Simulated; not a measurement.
# PdMn3C, r2SCAN: a self-consistent calculation at fixed positions

Program: an electronic-structure code (development build), plane waves with its own PAW datasets. The cell is a known structure type with other elements put in, at an estimated volume. It was generated, and needn't be a real material.

## Input

Lengths are in Å, energies in eV and positions fractional. Keys for the starting density, mixing and convergence are left out.

```yaml
crystal:
  lattice:
    - [3.826463, 0.0, 0.0]
    - [0.0, 3.826463, 0.0]
    - [0.0, 0.0, 3.826463]
  atoms:
    - { symbol: Pd, position: [0.0, 0.0, 0.0] }
    - { symbol: Mn, position: [0.0, 0.5, 0.5] }
    - { symbol: Mn, position: [0.5, 0.0, 0.5] }
    - { symbol: Mn, position: [0.5, 0.5, 0.0] }
    - { symbol: C, position: [0.5, 0.5, 0.5] }
kpoints:
  mp_grid: { grid: [5, 5, 5], shift: [0.5, 0.5, 0.5] }
magnetization:
  spin_polarized: false
scf:
  occupations: { method: fermi_dirac, width: 0.1178 }
  lower_state_search: "off"
hamiltonian:
  pseudopotentials: { kind: paw }
  xc: r2scan
basis:
  ecutwfc: 500
```

## Result

- Free energy: -18947.3411 eV per cell, -3789.4682 eV per atom (its zero depends on the PAW datasets)
- Energy extrapolated to zero smearing: -18947.1677 eV per cell
- Valence electrons: 67
- k-points at the start of the run: 10
- Spin: not polarised

Electrons near each atom are the smooth valence density's integral over a sphere (radii in Å: Pd 1.40, Mn 1.40, C 1.06). The spheres may overlap, only waves up to 11 Å⁻¹ are summed, and the values aren't ionic charges.

| Atom | Electrons |
|---|---|
| Pd 1 | 17.47 |
| Mn 2 | 15.18 |
| Mn 3 | 15.18 |
| Mn 4 | 15.18 |
| C 5 | 4.38 |

Long-wave Fourier components of the smooth valence density, as its integral over the cell times exp(-iG·r), in electrons:

| h k l | d, Å | Re | Im |
|---|---|---|---|
| 0 0 1 | 3.826 | -1.03 | 0.00 |
| 0 1 0 | 3.826 | -1.03 | 0.00 |
| 1 0 0 | 3.826 | -1.03 | 0.00 |
| 0 1 1 | 2.706 | 3.02 | 0.00 |
| 0 1 -1 | 2.706 | 3.02 | 0.00 |
| 1 0 1 | 2.706 | 3.02 | 0.00 |
| 1 0 -1 | 2.706 | 3.02 | 0.00 |
| 1 1 0 | 2.706 | 3.02 | 0.00 |
| 1 -1 0 | 2.706 | 3.02 | 0.00 |
| 1 1 1 | 2.209 | 31.5 | 0.00 |
| 1 1 -1 | 2.209 | 31.5 | 0.00 |
| 1 -1 1 | 2.209 | 31.5 | 0.00 |
| 1 -1 -1 | 2.209 | 31.5 | 0.00 |
| 0 0 2 | 1.913 | 29.3 | 0.00 |

This state isn't known to be the ground state.
